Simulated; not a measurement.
# IrO6Ba2Sr, BLYP: a self-consistent calculation at fixed positions

Program: an electronic-structure code (development build), plane waves with its own PAW datasets. The cell is disordered. It was generated, and needn't be a real material.

## Input

Lengths are in Å, energies in eV and positions fractional. Keys for the starting density, mixing and convergence are left out.

```yaml
crystal:
  lattice:
    - [5.475969, -0.583143, -0.077359]
    - [0.995745, 5.588506, 0.545278]
    - [-1.393589, -0.557522, 5.338862]
  atoms:
    - { symbol: Ir, position: [0.093805, 0.051669, 0.229092] }
    - { symbol: O, position: [0.376373, 0.622287, 0.088928] }
    - { symbol: O, position: [0.705587, 0.089671, 0.003209] }
    - { symbol: O, position: [0.047349, 0.90729, 0.849074] }
    - { symbol: O, position: [0.89208, 0.665459, 0.702324] }
    - { symbol: O, position: [0.257414, 0.75381, 0.487379] }
    - { symbol: O, position: [0.393523, 0.503364, 0.374119] }
    - { symbol: Ba, position: [0.659491, 0.050925, 0.490348] }
    - { symbol: Ba, position: [0.868294, 0.562647, 0.154948] }
    - { symbol: Sr, position: [0.20756, 0.318966, 0.753478] }
kpoints:
  mp_grid: { grid: [4, 3, 4], shift: [0.5, 0.5, 0.5] }
magnetization:
  spin_polarized: false
scf:
  occupations: { method: gaussian, width: 0.2449 }
  lower_state_search: "off"
hamiltonian:
  pseudopotentials: { kind: paw }
  xc: blyp
basis:
  ecutwfc: 420
```

## Result

- Free energy: -30863.3731 eV per cell, -3086.3373 eV per atom (its zero depends on the PAW datasets)
- Energy extrapolated to zero smearing: -30863.2847 eV per cell
- Valence electrons: 83
- k-points at the start of the run: 24
- Spin: not polarised

Electrons near each atom are the smooth valence density's integral over a sphere (radii in Å: Ir 1.40, O 0.95, Ba 1.40, Sr 1.40). The spheres may overlap, only waves up to 11 Å⁻¹ are summed, and the values aren't ionic charges.

| Atom | Electrons |
|---|---|
| Ir 1 | 15.85 |
| O 2 | 5.43 |
| O 3 | 5.52 |
| O 4 | 5.46 |
| O 5 | 5.51 |
| O 6 | 5.43 |
| O 7 | 5.40 |
| Ba 8 | 7.46 |
| Ba 9 | 7.46 |
| Sr 10 | 8.08 |

Long-wave Fourier components of the smooth valence density, as its integral over the cell times exp(-iG·r), in electrons:

| h k l | d, Å | Re | Im |
|---|---|---|---|
| 0 1 0 | 5.686 | 7.96 | 3.41 |
| 0 0 1 | 5.363 | 1.64 | -10.4 |
| 1 0 0 | 5.320 | 14.3 | -9.80 |
| 1 0 -1 | 4.362 | 10.2 | 3.29 |
| 1 1 0 | 4.002 | 11.0 | 4.93 |
| 0 1 -1 | 3.970 | 2.96 | 1.68 |
| 0 1 1 | 3.836 | 0.49 | -6.48 |
| 1 -1 0 | 3.777 | 9.62 | 1.98 |
| 1 1 -1 | 3.594 | 13.6 | 12.0 |
| 1 0 1 | 3.378 | 0.97 | 5.73 |
| 1 -1 -1 | 3.341 | 1.17 | 3.46 |
| 1 1 1 | 2.924 | -8.10 | -15.2 |
| 1 -1 1 | 2.885 | 6.34 | -4.03 |
| 0 2 0 | 2.843 | 10.8 | -14.6 |

This state isn't known to be the ground state.
